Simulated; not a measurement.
# Ge2O4, PBE: a self-consistent calculation at fixed positions

Program: an electronic-structure code (development build), plane waves with its own PAW datasets. The cell is a known structure type with other elements put in, at an estimated volume. It was generated, and needn't be a real material.

## Input

Lengths are in Å, energies in eV and positions fractional. Keys for the starting density, mixing and convergence are left out.

```yaml
crystal:
  lattice:
    - [4.350073, 0.0, 0.0]
    - [0.0, 4.350073, 0.0]
    - [0.0, 0.0, 2.927685]
  atoms:
    - { symbol: Ge, position: [0.0, 0.0, 0.0] }
    - { symbol: Ge, position: [0.5, 0.5, 0.5] }
    - { symbol: O, position: [0.3053, 0.3053, 0.0] }
    - { symbol: O, position: [0.1947, 0.8053, 0.5] }
    - { symbol: O, position: [0.6947, 0.6947, 0.0] }
    - { symbol: O, position: [0.8053, 0.1947, 0.5] }
kpoints:
  mp_grid: { grid: [4, 4, 6], shift: [0.0, 0.0, 0.0] }
magnetization:
  spin_polarized: false
scf:
  occupations: { method: fermi_dirac }
  lower_state_search: "off"
hamiltonian:
  pseudopotentials: { kind: paw }
  xc: pbe
basis:
  ecutwfc: 420
```

## Result

- Free energy: -10859.2029 eV per cell, -1809.8671 eV per atom (its zero depends on the PAW datasets)
- Energy extrapolated to zero smearing: -10859.2029 eV per cell
- Valence electrons: 52
- k-points at the start of the run: 24
- Spin: not polarised

Electrons near each atom are the smooth valence density's integral over a sphere (radii in Å: Ge 1.40, O 0.95). The spheres may overlap, only waves up to 11 Å⁻¹ are summed, and the values aren't ionic charges.

| Atom | Electrons |
|---|---|
| Ge 1 | 14.46 |
| Ge 2 | 14.46 |
| O 3 | 5.83 |
| O 4 | 5.83 |
| O 5 | 5.83 |
| O 6 | 5.83 |

Long-wave Fourier components of the smooth valence density, as its integral over the cell times exp(-iG·r), in electrons:

| h k l | d, Å | Re | Im |
|---|---|---|---|
| 1 1 0 | 3.076 | 21.2 | 0.00 |
| 1 -1 0 | 3.076 | 21.2 | 0.00 |
| 0 1 1 | 2.429 | 11.6 | 0.00 |
| 0 1 -1 | 2.429 | 11.6 | 0.00 |
| 1 0 1 | 2.429 | 11.6 | 0.00 |
| 1 0 -1 | 2.429 | 11.6 | 0.00 |
| 0 2 0 | 2.175 | 5.30 | 0.00 |
| 2 0 0 | 2.175 | 5.30 | 0.00 |
| 1 1 1 | 2.121 | -11.7 | 0.00 |
| 1 1 -1 | 2.121 | -11.7 | 0.00 |
| 1 -1 1 | 2.121 | 11.7 | 0.00 |
| 1 -1 -1 | 2.121 | 11.7 | 0.00 |
| 1 2 0 | 1.945 | 7.11 | 0.00 |
| 1 -2 0 | 1.945 | -7.11 | 0.00 |

This state isn't known to be the ground state.
